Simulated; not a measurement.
# Be4Sn2Se10, a composed functional: a self-consistent calculation at fixed positions

Program: an electronic-structure code (development build), plane waves with its own PAW datasets. The cell is a known structure type with other elements put in, at an estimated volume. It was generated, and needn't be a real material.

## Input

Lengths are in Å, energies in eV and positions fractional. Keys for the starting density, mixing and convergence are left out.

```yaml
crystal:
  lattice:
    - [7.489799, 0.0, 0.0]
    - [0.0, 10.810535, 0.0]
    - [0.0, 0.0, 3.784555]
  atoms:
    - { symbol: Be, position: [0.43909, 0.16988, 0.5] }
    - { symbol: Be, position: [0.56091, 0.83012, 0.5] }
    - { symbol: Be, position: [0.93909, 0.33012, 0.5] }
    - { symbol: Be, position: [0.06091, 0.66988, 0.5] }
    - { symbol: Sn, position: [0.0, 0.0, 0.0] }
    - { symbol: Sn, position: [0.5, 0.5, 0.0] }
    - { symbol: Se, position: [0.8162, 0.0772, 0.5] }
    - { symbol: Se, position: [0.1838, 0.9228, 0.5] }
    - { symbol: Se, position: [0.3162, 0.4228, 0.5] }
    - { symbol: Se, position: [0.6838, 0.5772, 0.5] }
    - { symbol: Se, position: [0.1544, 0.20048, 0.0] }
    - { symbol: Se, position: [0.8456, 0.79952, 0.0] }
    - { symbol: Se, position: [0.6544, 0.29952, 0.0] }
    - { symbol: Se, position: [0.3456, 0.70048, 0.0] }
    - { symbol: Se, position: [0.5, 0.0, 0.0] }
    - { symbol: Se, position: [0.0, 0.5, 0.0] }
kpoints:
  mp_grid: { grid: [3, 2, 5], shift: [0.5, 0.0, 0.0] }
magnetization:
  spin_polarized: false
scf:
  occupations: { method: fermi_dirac }
  lower_state_search: "off"
hamiltonian:
  pseudopotentials: { kind: paw }
  xc: { exchange: rpw86, correlation: pbe }
basis:
  ecutwfc: 420
```

## Result

- Free energy: -67542.4703 eV per cell, -4221.4044 eV per atom (its zero depends on the PAW datasets)
- Energy extrapolated to zero smearing: -67542.2846 eV per cell
- Valence electrons: 196
- k-points at the start of the run: 12
- Spin: not polarised

Electrons near each atom are the smooth valence density's integral over a sphere (radii in Å: Be 1.31, Sn 1.40, Se 1.40). The spheres may overlap, only waves up to 11 Å⁻¹ are summed, and the values aren't ionic charges.

| Atom | Electrons |
|---|---|
| Be 1 | 1.16 |
| Be 2 | 1.16 |
| Be 3 | 1.16 |
| Be 4 | 1.16 |
| Sn 5 | 12.79 |
| Sn 6 | 12.79 |
| Se 7 | 15.16 |
| Se 8 | 15.16 |
| Se 9 | 15.16 |
| Se 10 | 15.16 |
| Se 11 | 15.02 |
| Se 12 | 15.02 |
| Se 13 | 15.02 |
| Se 14 | 15.02 |
| Se 15 | 14.87 |
| Se 16 | 14.87 |

Long-wave Fourier components of the smooth valence density, as its integral over the cell times exp(-iG·r), in electrons:

| h k l | d, Å | Re | Im |
|---|---|---|---|
| 1 1 0 | 6.157 | 23.2 | 0.00 |
| 1 -1 0 | 6.157 | 23.2 | 0.00 |
| 0 2 0 | 5.405 | 34.2 | 0.00 |
| 1 2 0 | 4.383 | 13.0 | 0.00 |
| 1 -2 0 | 4.383 | -13.0 | 0.00 |
| 0 0 1 | 3.785 | 41.0 | 0.00 |
| 2 0 0 | 3.745 | -5.11 | 0.00 |
| 2 1 0 | 3.539 | -24.5 | 0.00 |
| 2 -1 0 | 3.539 | 24.5 | 0.00 |
| 1 3 0 | 3.247 | -22.4 | 0.00 |
| 1 -3 0 | 3.247 | -22.4 | 0.00 |
| 1 1 1 | 3.224 | -13.1 | 0.00 |
| 1 1 -1 | 3.224 | -13.1 | 0.00 |
| 1 -1 1 | 3.224 | -13.1 | 0.00 |

This state isn't known to be the ground state.
